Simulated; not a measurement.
# Hg2Na, revPBE: a self-consistent calculation at fixed positions

Program: an electronic-structure code (development build), plane waves with its own PAW datasets. The cell is a slab in vacuum. It was generated, and needn't be a real material.

## Input

Lengths are in Å, energies in eV and positions fractional. Keys for the starting density, mixing and convergence are left out.

```yaml
crystal:
  lattice:
    - [5.144572, 0.0, 0.0]
    - [-0.148504, -3.255144, 0.0]
    - [0.0, 0.0, 20.03626093]
  atoms:
    - { symbol: Hg, position: [0.417798, 0.523545, 0.42423085] }
    - { symbol: Hg, position: [0.955542, 0.610708, 0.49290694] }
    - { symbol: Na, position: [0.462595, 0.113598, 0.57576915] }
kpoints:
  mp_grid: { grid: [4, 6, 1], shift: [0.0, 0.5, 0.0] }
magnetization:
  spin_polarized: false
scf:
  occupations: { method: fermi_dirac, width: 0.0438 }
  lower_state_search: "off"
hamiltonian:
  pseudopotentials: { kind: paw }
  xc: revpbe
efield:
  axis: 3
  dipole_correction: true
basis:
  ecutwfc: 420
```

## Result

- Free energy: -29135.9170 eV per cell, -9711.9723 eV per atom (its zero depends on the PAW datasets)
- Energy extrapolated to zero smearing: -29135.9095 eV per cell
- Valence electrons: 49
- k-points at the start of the run: 12
- Spin: not polarised

Electrons near each atom are the smooth valence density's integral over a sphere (radii in Å: Hg 1.40, Na 1.40). The spheres may overlap, only waves up to 11 Å⁻¹ are summed, and the values aren't ionic charges.

| Atom | Electrons |
|---|---|
| Hg 1 | 18.54 |
| Hg 2 | 18.55 |
| Na 3 | 8.20 |

Long-wave Fourier components of the smooth valence density, as its integral over the cell times exp(-iG·r), in electrons:

| h k l | d, Å | Re | Im |
|---|---|---|---|
| 0 0 1 | 20.036 | -45.2 | -5.89 |
| 0 0 2 | 10.018 | 35.1 | 10.2 |
| 0 0 3 | 6.679 | -21.6 | -12.1 |
| 1 0 0 | 5.139 | -6.00 | -5.47 |
| 0 0 4 | 5.009 | 8.48 | 11.3 |
| 1 0 1 | 4.978 | 0.82 | 6.82 |
| 1 0 -1 | 4.978 | 6.28 | 1.81 |
| 1 0 2 | 4.573 | 7.64 | -5.29 |
| 1 0 -2 | 4.573 | -1.65 | 2.87 |
| 1 0 3 | 4.073 | -16.8 | 1.32 |
| 1 0 -3 | 4.073 | -6.37 | -7.03 |
| 0 0 5 | 4.007 | 1.46 | -8.65 |
| 1 0 4 | 3.587 | 24.1 | 3.89 |
| 1 0 -4 | 3.587 | 15.3 | 9.51 |

This state isn't known to be the ground state.
